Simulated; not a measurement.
# Co2Yb2In4, PBE: a self-consistent calculation at fixed positions

Program: an electronic-structure code (development build), plane waves with its own PAW datasets. The cell is a known structure type with other elements put in, then strained and with its atoms displaced. It was generated, and needn't be a real material.

## Input

Lengths are in Å, energies in eV and positions fractional. Keys for the starting density, mixing and convergence are left out.

```yaml
crystal:
  lattice:
    - [4.41059, -0.089551, -0.008151]
    - [2.312693, -4.755811, -0.065152]
    - [0.014348, -0.089645, -7.289046]
  atoms:
    - { symbol: Co, position: [0.791656, 0.421771, 0.748938] }
    - { symbol: Co, position: [0.216023, 0.560972, 0.242438] }
    - { symbol: Yb, position: [0.079948, 0.855692, 0.75483] }
    - { symbol: Yb, position: [0.932788, 0.13707, 0.249358] }
    - { symbol: In, position: [0.366818, 0.300789, 0.946917] }
    - { symbol: In, position: [0.667923, 0.679666, 0.457287] }
    - { symbol: In, position: [0.662003, 0.710993, 0.068249] }
    - { symbol: In, position: [0.336335, 0.292342, 0.562224] }
kpoints:
  mp_grid: { grid: [5, 4, 3], shift: [0.0, 0.0, 0.0] }
magnetization:
  spin_polarized: false
scf:
  occupations: { method: gaussian, width: 0.0109 }
  lower_state_search: "off"
hamiltonian:
  pseudopotentials: { kind: paw }
  xc: pbe
basis:
  ecutwfc: 420
```

## Result

- Free energy: -60234.2611 eV per cell, -7529.2826 eV per atom (its zero depends on the PAW datasets)
- Energy extrapolated to zero smearing: -60234.2608 eV per cell
- Valence electrons: 134
- k-points at the start of the run: 31
- Spin: not polarised

Electrons near each atom are the smooth valence density's integral over a sphere (radii in Å: Co 1.39, Yb 1.40, In 1.40). The spheres may overlap, only waves up to 11 Å⁻¹ are summed, and the values aren't ionic charges.

| Atom | Electrons |
|---|---|
| Co 1 | 16.88 |
| Co 2 | 16.84 |
| Yb 3 | 22.19 |
| Yb 4 | 22.16 |
| In 5 | 11.76 |
| In 6 | 11.76 |
| In 7 | 11.74 |
| In 8 | 11.75 |

Long-wave Fourier components of the smooth valence density, as its integral over the cell times exp(-iG·r), in electrons:

| h k l | d, Å | Re | Im |
|---|---|---|---|
| 0 0 1 | 7.287 | 1.03 | 0.33 |
| 0 1 0 | 4.707 | -14.3 | -1.31 |
| 1 1 0 | 4.059 | 17.3 | 0.12 |
| 0 1 1 | 4.000 | -3.70 | 0.83 |
| 1 0 0 | 3.927 | 19.9 | -0.38 |
| 0 1 -1 | 3.909 | 5.99 | 0.67 |
| 0 0 2 | 3.644 | -37.6 | -3.49 |
| 1 1 1 | 3.567 | 4.27 | 4.68 |
| 1 1 -1 | 3.526 | -1.40 | 2.21 |
| 1 0 -1 | 3.469 | 0.01 | -0.17 |
| 1 0 1 | 3.446 | -1.39 | -1.31 |
| 0 1 2 | 2.917 | -4.17 | 2.13 |
| 0 1 -2 | 2.847 | -5.63 | -0.79 |
| 1 1 2 | 2.730 | -46.2 | 3.97 |

This state isn't known to be the ground state.
